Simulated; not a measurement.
# S2Rb, PBE: a self-consistent calculation at fixed positions

Program: an electronic-structure code (development build), plane waves with its own PAW datasets. The cell is a crystal's, with a point defect. It was generated, and needn't be a real material.

## Input

Lengths are in Å, energies in eV and positions fractional. Keys for the starting density, mixing and convergence are left out.

```yaml
crystal:
  lattice:
    - [2.021866, 3.541676, -0.059229]
    - [-1.966534, 3.50973, -0.062848]
    - [-0.011687, -2.482037, 7.630707]
  atoms:
    - { symbol: S, position: [0.190096, 0.237563, 0.690225] }
    - { symbol: S, position: [0.781064, 0.804737, 0.308574] }
    - { symbol: Rb, position: [0.055771, 0.998485, 0.997821] }
kpoints:
  mp_grid: { grid: [5, 5, 3], shift: [0.0, 0.5, 0.0] }
magnetization:
  spin_polarized: false
scf:
  occupations: { method: fermi_dirac, width: 0.02 }
  lower_state_search: "off"
hamiltonian:
  pseudopotentials: { kind: paw }
  xc: pbe
basis:
  ecutwfc: 420
```

## Result

- Free energy: -5068.8674 eV per cell, -1689.6225 eV per atom (its zero depends on the PAW datasets)
- Energy extrapolated to zero smearing: -5068.8601 eV per cell
- Valence electrons: 21
- k-points at the start of the run: 38
- Spin: not polarised

Electrons near each atom are the smooth valence density's integral over a sphere (radii in Å: S 1.32, Rb 1.40). The spheres may overlap, only waves up to 11 Å⁻¹ are summed, and the values aren't ionic charges.

| Atom | Electrons |
|---|---|
| S 1 | 4.83 |
| S 2 | 4.83 |
| Rb 3 | 7.48 |

Long-wave Fourier components of the smooth valence density, as its integral over the cell times exp(-iG·r), in electrons:

| h k l | d, Å | Re | Im |
|---|---|---|---|
| 0 0 1 | 7.587 | 3.73 | 0.09 |
| 0 0 2 | 3.793 | 0.05 | 0.10 |
| 1 1 -1 | 3.501 | 3.84 | -1.69 |
| 1 0 0 | 3.446 | 6.34 | -1.53 |
| 0 1 0 | 3.399 | 6.08 | -0.12 |
| 1 0 -1 | 3.355 | -1.51 | -2.22 |
| 1 1 0 | 3.334 | -0.84 | -1.36 |
| 0 1 -1 | 3.317 | -1.10 | 0.78 |
| 1 1 -2 | 3.043 | 8.94 | -1.78 |
| 1 0 1 | 2.958 | 7.84 | -0.98 |
| 0 1 1 | 2.924 | 8.12 | -0.43 |
| 1 0 -2 | 2.793 | 5.32 | -1.24 |
| 0 1 -2 | 2.773 | 5.81 | -0.35 |
| 1 1 1 | 2.741 | 6.63 | -1.30 |

This state isn't known to be the ground state.
